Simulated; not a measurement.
# Y2C2I2, r2SCAN: a self-consistent calculation at fixed positions

Program: an electronic-structure code (development build), plane waves with its own PAW datasets. The cell matches entry 8103927 of the Crystallography Open Database, at 1.028 times its volume per atom.

## Input

Lengths are in Å, energies in eV and positions fractional. Keys for the starting density, mixing and convergence are left out.

```yaml
crystal:
  lattice:
    - [0.0, 3.901458, 0.0]
    - [3.6199, -1.950729, 0.0]
    - [0.546255, 0.0, -10.493288]
  atoms:
    - { symbol: "Y", position: [0.147, 0.294, 0.864] }
    - { symbol: "Y", position: [0.853, 0.706, 0.136] }
    - { symbol: C, position: [0.42366, 0.84732, 0.9694] }
    - { symbol: C, position: [0.57634, 0.15268, 0.0306] }
    - { symbol: I, position: [0.1707, 0.3414, 0.3324] }
    - { symbol: I, position: [0.8293, 0.6586, 0.6676] }
kpoints:
  mp_grid: { grid: [5, 5, 2], shift: [0.0, 0.0, 0.5] }
magnetization:
  spin_polarized: false
scf:
  occupations: { method: gaussian, width: 0.0613 }
  lower_state_search: "off"
hamiltonian:
  pseudopotentials: { kind: paw }
  xc: r2scan
basis:
  ecutwfc: 500
```

## Result

- Free energy: -23285.1927 eV per cell, -3880.8654 eV per atom (its zero depends on the PAW datasets)
- Energy extrapolated to zero smearing: -23285.1919 eV per cell
- Valence electrons: 64
- k-points at the start of the run: 15
- Spin: not polarised

Electrons near each atom are the smooth valence density's integral over a sphere (radii in Å: Y 1.40, C 1.06, I 1.40). The spheres may overlap, only waves up to 11 Å⁻¹ are summed, and the values aren't ionic charges.

| Atom | Electrons |
|---|---|
| Y 1 | 8.88 |
| Y 2 | 8.88 |
| C 3 | 4.26 |
| C 4 | 4.26 |
| I 5 | 15.18 |
| I 6 | 15.18 |

Long-wave Fourier components of the smooth valence density, as its integral over the cell times exp(-iG·r), in electrons:

| h k l | d, Å | Re | Im |
|---|---|---|---|
| 0 0 1 | 10.493 | 4.85 | 0.00 |
| 0 0 2 | 5.247 | -10.2 | 0.00 |
| 0 1 0 | 3.615 | -13.1 | 0.00 |
| 0 0 3 | 3.498 | 17.3 | 0.00 |
| 0 1 1 | 3.474 | -1.97 | 0.00 |
| 1 0 0 | 3.433 | 13.2 | 0.00 |
| 1 -1 0 | 3.433 | 13.2 | 0.00 |
| 0 1 -1 | 3.364 | 15.3 | 0.00 |
| 1 0 1 | 3.287 | -14.4 | 0.00 |
| 1 -1 -1 | 3.287 | -14.4 | 0.00 |
| 1 0 -1 | 3.240 | 4.08 | 0.00 |
| 1 -1 1 | 3.240 | 4.08 | 0.00 |
| 0 1 2 | 3.052 | 31.8 | 0.00 |
| 0 1 -2 | 2.907 | -14.0 | 0.00 |

This state isn't known to be the ground state.
